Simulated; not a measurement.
# BiKO6Sr6, PBE: a self-consistent calculation at fixed positions

Program: an electronic-structure code (development build), plane waves with its own PAW datasets. The cell is a known structure type with other elements put in, then strained and with its atoms displaced. It was generated, and needn't be a real material.

## Input

Lengths are in Å, energies in eV and positions fractional. Keys for the starting density, mixing and convergence are left out.

```yaml
crystal:
  lattice:
    - [5.022865, 2.828677, 2.767267]
    - [-5.170657, 2.907839, 2.943955]
    - [-0.00534, -6.021204, 3.140084]
  atoms:
    - { symbol: Bi, position: [0.000346, 0.001552, 0.003661] }
    - { symbol: K, position: [0.506304, 0.504628, 0.497573] }
    - { symbol: O, position: [0.281439, 0.910177, 0.27326] }
    - { symbol: O, position: [0.27751, 0.273782, 0.902174] }
    - { symbol: O, position: [0.913235, 0.283199, 0.283073] }
    - { symbol: O, position: [0.718017, 0.095775, 0.719805] }
    - { symbol: O, position: [0.087269, 0.723494, 0.723375] }
    - { symbol: O, position: [0.72413, 0.7274, 0.091107] }
    - { symbol: Sr, position: [0.65842, 0.341144, 0.000441] }
    - { symbol: Sr, position: [0.997463, 0.659182, 0.344417] }
    - { symbol: Sr, position: [0.349409, 0.995564, 0.65689] }
    - { symbol: Sr, position: [0.346097, 0.657525, 0.002568] }
    - { symbol: Sr, position: [0.999957, 0.350621, 0.656594] }
    - { symbol: Sr, position: [0.653342, 0.994309, 0.34487] }
kpoints:
  mp_grid: { grid: [3, 3, 3], shift: [0.5, 0.5, 0.0] }
magnetization:
  spin_polarized: false
scf:
  occupations: { method: fermi_dirac, width: 0.0224 }
  lower_state_search: "off"
hamiltonian:
  pseudopotentials: { kind: paw }
  xc: pbe
basis:
  ecutwfc: 420
```

## Result

- Free energy: -38608.3754 eV per cell, -2757.7411 eV per atom (its zero depends on the PAW datasets)
- Energy extrapolated to zero smearing: -38608.3686 eV per cell
- Valence electrons: 120
- k-points at the start of the run: 14
- Spin: not polarised

Electrons near each atom are the smooth valence density's integral over a sphere (radii in Å: Bi 1.40, K 1.40, O 0.95, Sr 1.40). The spheres may overlap, only waves up to 11 Å⁻¹ are summed, and the values aren't ionic charges.

| Atom | Electrons |
|---|---|
| Bi 1 | 12.57 |
| K 2 | 7.91 |
| O 3 | 5.67 |
| O 4 | 5.66 |
| O 5 | 5.64 |
| O 6 | 5.68 |
| O 7 | 5.65 |
| O 8 | 5.67 |
| Sr 9 | 8.33 |
| Sr 10 | 8.34 |
| Sr 11 | 8.38 |
| Sr 12 | 8.34 |
| Sr 13 | 8.35 |
| Sr 14 | 8.37 |

Long-wave Fourier components of the smooth valence density, as its integral over the cell times exp(-iG·r), in electrons:

| h k l | d, Å | Re | Im |
|---|---|---|---|
| 0 0 1 | 6.473 | 8.69 | -0.27 |
| 0 1 0 | 6.266 | 8.97 | 0.72 |
| 1 0 0 | 6.039 | 8.35 | 0.58 |
| 0 1 -1 | 5.155 | -6.99 | 0.04 |
| 1 -1 0 | 5.094 | -7.94 | -0.15 |
| 1 0 -1 | 5.079 | -6.88 | -0.35 |
| 0 1 1 | 4.048 | 14.2 | -0.48 |
| 1 -1 -1 | 4.029 | 17.7 | 0.74 |
| 1 -1 1 | 3.977 | 18.5 | -0.87 |
| 1 0 1 | 3.959 | 13.0 | -0.68 |
| 1 1 -1 | 3.866 | 18.6 | 0.40 |
| 1 1 0 | 3.856 | 11.6 | -0.71 |
| 0 0 2 | 3.236 | 1.73 | -0.24 |
| 0 1 -2 | 3.202 | -13.2 | 0.84 |

This state isn't known to be the ground state.
